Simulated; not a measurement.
# LaN, a composed functional: a self-consistent calculation at fixed positions

Program: an electronic-structure code (development build), plane waves with its own PAW datasets. The cell is a known structure type with other elements put in, at an estimated volume, with no exact symmetry. It was generated, and needn't be a real material.

## Input

Lengths are in Å, energies in eV and positions fractional. Keys for the starting density, mixing and convergence are left out.

```yaml
crystal:
  lattice:
    - [-0.0119943, 2.4710242, 2.50563899]
    - [2.45150023, 0.00494062, 2.48870306]
    - [2.47347016, 2.47605921, -0.0170293]
  atoms:
    - { symbol: La, position: [0.042187, 0.974566, 0.006752] }
    - { symbol: "N", position: [0.491431, 0.499735, 0.509595] }
kpoints:
  mp_grid: { grid: [6, 6, 6], shift: [0.0, 0.5, 0.0] }
magnetization:
  spin_polarized: false
scf:
  occupations: { method: fermi_dirac }
hamiltonian:
  pseudopotentials: { kind: paw }
  xc:
    exchange: { pbe: { weight: 1.0, kappa: 1.044, mu: 0.1875 } }
    correlation: { pbe: 1.0 }
basis:
  ecutwfc: 420
```

## Result

- Free energy: -6605.3216 eV per cell, -3302.6608 eV per atom (its zero depends on the PAW datasets)
- Energy extrapolated to zero smearing: -6605.3120 eV per cell
- Valence electrons: 16
- k-points at the start of the run: 108
- Spin: not polarised

Electrons near each atom are the smooth valence density's integral over a sphere (radii in Å: La 1.40, N 1.02). The spheres may overlap, only waves up to 11 Å⁻¹ are summed, and the values aren't ionic charges.

| Atom | Electrons |
|---|---|
| La 1 | 8.55 |
| N 2 | 4.91 |

Long-wave Fourier components of the smooth valence density, as its integral over the cell times exp(-iG·r), in electrons:

| h k l | d, Å | Re | Im |
|---|---|---|---|
| 0 0 1 | 2.882 | 0.41 | 0.05 |
| 1 0 0 | 2.874 | 0.26 | -1.20 |
| 1 1 1 | 2.856 | 0.33 | -0.55 |
| 0 1 0 | 2.849 | 0.31 | 0.60 |
| 1 1 0 | 2.506 | 5.81 | -0.12 |
| 1 0 1 | 2.471 | 5.56 | -0.83 |
| 0 1 1 | 2.468 | 5.65 | 0.14 |
| 1 0 -1 | 1.770 | 2.30 | 0.01 |
| 2 1 1 | 1.759 | 2.21 | -0.21 |
| 0 1 -1 | 1.759 | 2.25 | 0.24 |
| 1 1 2 | 1.750 | 2.20 | -0.23 |
| 1 2 1 | 1.746 | 2.21 | 0.00 |
| 1 -1 0 | 1.743 | 2.13 | -0.20 |
| 1 1 -1 | 1.513 | -0.87 | -0.15 |

This state isn't known to be the ground state.
